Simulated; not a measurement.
# Ge2Au2La, PBE: a self-consistent calculation at fixed positions

Program: an electronic-structure code (development build), plane waves with its own PAW datasets. The cell is a known structure type with other elements put in, then strained and with its atoms displaced. It was generated, and needn't be a real material.

## Input

Lengths are in Å, energies in eV and positions fractional. Keys for the starting density, mixing and convergence are left out.

```yaml
crystal:
  lattice:
    - [0.002336, 4.315086, -0.000945]
    - [4.314764, 0.002336, -0.000804]
    - [2.159507, 2.159835, -5.139976]
  atoms:
    - { symbol: Ge, position: [0.294217, 0.380693, 0.319465] }
    - { symbol: Ge, position: [0.607067, 0.638276, 0.734465] }
    - { symbol: Au, position: [0.262948, 0.729004, 0.487481] }
    - { symbol: Au, position: [0.707998, 0.328806, 0.462596] }
    - { symbol: La, position: [0.10413, 0.068078, 0.947276] }
kpoints:
  mp_grid: { grid: [5, 5, 4], shift: [0.5, 0.5, 0.5] }
magnetization:
  spin_polarized: false
scf:
  occupations: { method: fermi_dirac }
  lower_state_search: "off"
hamiltonian:
  pseudopotentials: { kind: paw }
  xc: pbe
basis:
  ecutwfc: 420
```

## Result

- Free energy: -41136.9711 eV per cell, -8227.3942 eV per atom (its zero depends on the PAW datasets)
- Energy extrapolated to zero smearing: -41136.9384 eV per cell
- Valence electrons: 77
- k-points at the start of the run: 50
- Spin: not polarised

Electrons near each atom are the smooth valence density's integral over a sphere (radii in Å: Ge 1.40, Au 1.40, La 1.40). The spheres may overlap, only waves up to 11 Å⁻¹ are summed, and the values aren't ionic charges.

| Atom | Electrons |
|---|---|
| Ge 1 | 14.22 |
| Ge 2 | 13.37 |
| Au 3 | 18.55 |
| Au 4 | 18.45 |
| La 5 | 8.32 |

Long-wave Fourier components of the smooth valence density, as its integral over the cell times exp(-iG·r), in electrons:

| h k l | d, Å | Re | Im |
|---|---|---|---|
| 0 0 1 | 5.139 | -30.5 | -1.41 |
| 1 0 1 | 3.979 | -1.96 | -2.24 |
| 0 1 1 | 3.979 | 1.36 | 1.86 |
| 1 0 0 | 3.978 | -11.9 | -7.86 |
| 0 1 0 | 3.978 | -18.6 | 0.02 |
| 1 1 1 | 3.053 | -1.28 | -2.82 |
| 1 -1 0 | 3.050 | 1.69 | 0.39 |
| 1 0 2 | 2.684 | 13.3 | -3.12 |
| 0 1 2 | 2.684 | 15.8 | -6.45 |
| 0 1 -1 | 2.683 | 25.7 | -3.10 |
| 1 0 -1 | 2.683 | 18.9 | 5.13 |
| 1 1 2 | 2.625 | 17.3 | 3.84 |
| 1 1 0 | 2.624 | 17.8 | -5.39 |
| 1 -1 1 | 2.623 | 17.1 | 7.19 |

This state isn't known to be the ground state.
